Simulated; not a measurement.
# Bi4Te4S2, PBE: a self-consistent calculation at fixed positions

Program: an electronic-structure code (development build), plane waves with its own PAW datasets. The cell is strained, with displaced atoms. It was generated, and needn't be a real material.

## Input

Lengths are in Å, energies in eV and positions fractional. Keys for the starting density, mixing and convergence are left out.

```yaml
crystal:
  lattice:
    - [0.882331, -6.343177, 3.636146]
    - [0.900644, -1.992778, -3.650449]
    - [10.239829, 0.015121, -0.016449]
  atoms:
    - { symbol: Bi, position: [0.303254, 0.932107, 0.196794] }
    - { symbol: Bi, position: [0.792996, 0.416859, 0.165355] }
    - { symbol: Bi, position: [0.193887, 0.589841, 0.809334] }
    - { symbol: Bi, position: [0.740639, 0.122579, 0.786547] }
    - { symbol: Te, position: [0.129233, 0.306442, 0.349438] }
    - { symbol: Te, position: [0.626601, 0.856668, 0.321243] }
    - { symbol: Te, position: [0.39567, 0.107147, 0.633642] }
    - { symbol: Te, position: [0.87811, 0.731706, 0.678586] }
    - { symbol: S, position: [0.016749, 0.046018, 0.020336] }
    - { symbol: S, position: [0.521032, 0.519198, 0.979078] }
kpoints:
  mp_grid: { grid: [3, 4, 2], shift: [0.5, 0.5, 0.5] }
magnetization:
  spin_polarized: false
scf:
  occupations: { method: cold, width: 0.0267 }
  lower_state_search: "off"
hamiltonian:
  pseudopotentials: { kind: paw }
  xc: pbe
basis:
  ecutwfc: 420
```

## Result

- Free energy: -79308.0907 eV per cell, -7930.8091 eV per atom (its zero depends on the PAW datasets)
- Energy extrapolated to zero smearing: -79308.0907 eV per cell
- Valence electrons: 136
- k-points at the start of the run: 12
- Spin: not polarised

Electrons near each atom are the smooth valence density's integral over a sphere (radii in Å: Bi 1.40, Te 1.40, S 1.32). The spheres may overlap, only waves up to 11 Å⁻¹ are summed, and the values aren't ionic charges.

| Atom | Electrons |
|---|---|
| Bi 1 | 12.81 |
| Bi 2 | 12.75 |
| Bi 3 | 12.72 |
| Bi 4 | 13.03 |
| Te 5 | 14.16 |
| Te 6 | 14.23 |
| Te 7 | 14.06 |
| Te 8 | 14.52 |
| S 9 | 5.21 |
| S 10 | 5.14 |

Long-wave Fourier components of the smooth valence density, as its integral over the cell times exp(-iG·r), in electrons:

| h k l | d, Å | Re | Im |
|---|---|---|---|
| 0 0 1 | 9.935 | -0.96 | 0.35 |
| 1 0 0 | 7.312 | 1.69 | 2.20 |
| 1 0 1 | 6.256 | -0.40 | 8.84 |
| 1 0 -1 | 5.579 | 6.84 | -0.73 |
| 0 0 2 | 4.967 | -45.7 | -4.75 |
| 1 0 2 | 4.358 | 2.78 | -2.49 |
| 0 1 1 | 4.164 | -13.9 | 0.09 |
| 0 1 0 | 4.157 | 10.2 | -0.62 |
| 1 0 -2 | 3.898 | -7.24 | -9.49 |
| 1 1 1 | 3.666 | -11.6 | 2.19 |
| 2 0 0 | 3.656 | -22.7 | 1.47 |
| 1 -1 0 | 3.646 | -10.4 | 0.64 |
| 0 1 2 | 3.587 | -3.89 | -15.2 |
| 1 1 0 | 3.583 | -22.2 | -2.58 |

This state isn't known to be the ground state.
